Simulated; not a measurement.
# ScVH4, r2SCAN: a self-consistent calculation at fixed positions

Program: an electronic-structure code (development build), plane waves with its own PAW datasets. The cell is a crystal's, with a point defect. It was generated, and needn't be a real material.

## Input

Lengths are in Å, energies in eV and positions fractional. Keys for the starting density, mixing and convergence are left out.

```yaml
crystal:
  lattice:
    - [-2.296495, 4.693745, 2.377397]
    - [2.249417, 0.011094, 2.308131]
    - [2.255932, 2.324301, 0.00458]
  atoms:
    - { symbol: Sc, position: [0.981204, 0.993296, 0.990874] }
    - { symbol: V, position: [0.525879, 0.526194, 0.961381] }
    - { symbol: H, position: [0.137191, 0.352183, 0.290253] }
    - { symbol: H, position: [0.647274, 0.839222, 0.243464] }
    - { symbol: H, position: [0.384729, 0.168271, 0.72216] }
    - { symbol: H, position: [0.887475, 0.640637, 0.753756] }
kpoints:
  mp_grid: { grid: [4, 6, 7], shift: [0.5, 0.0, 0.5] }
magnetization:
  spin_polarized: false
scf:
  occupations: { method: fermi_dirac }
  lower_state_search: "off"
hamiltonian:
  pseudopotentials: { kind: paw }
  xc: r2scan
total_charge: 2
basis:
  ecutwfc: 500
```

## Result

- Free energy: -5142.3798 eV per cell, -857.0633 eV per atom (its zero depends on the PAW datasets)
- Energy extrapolated to zero smearing: -5142.3338 eV per cell
- Valence electrons: 26
- k-points at the start of the run: 84
- Spin: not polarised

Electrons near each atom are the smooth valence density's integral over a sphere (radii in Å: Sc 1.40, V 1.40, H 0.66). The spheres may overlap, only waves up to 11 Å⁻¹ are summed, and the values aren't ionic charges.

| Atom | Electrons |
|---|---|
| Sc 1 | 9.35 |
| V 2 | 11.41 |
| H 3 | 0.66 |
| H 4 | 0.69 |
| H 5 | 0.61 |
| H 6 | 0.72 |

Long-wave Fourier components of the smooth valence density, as its integral over the cell times exp(-iG·r), in electrons:

| h k l | d, Å | Re | Im |
|---|---|---|---|
| 1 0 0 | 5.392 | -1.92 | 2.84 |
| 1 0 1 | 2.789 | -1.94 | 0.67 |
| 0 1 0 | 2.775 | -1.92 | 1.49 |
| 0 1 1 | 2.733 | -1.71 | 0.17 |
| 2 0 0 | 2.696 | 12.4 | -1.09 |
| 1 1 1 | 2.659 | 12.6 | 0.59 |
| 0 0 1 | 2.653 | 12.4 | 2.07 |
| 1 -1 0 | 2.643 | 13.4 | 0.40 |
| 2 0 1 | 2.333 | 9.00 | 1.34 |
| 1 1 0 | 2.323 | 8.74 | -1.15 |
| 1 -1 -1 | 2.264 | 8.77 | -1.29 |
| 2 1 1 | 2.143 | -1.48 | 2.80 |
| 1 0 -1 | 2.111 | -1.06 | 2.79 |
| 2 -1 0 | 2.107 | -1.58 | 1.83 |

This state isn't known to be the ground state.
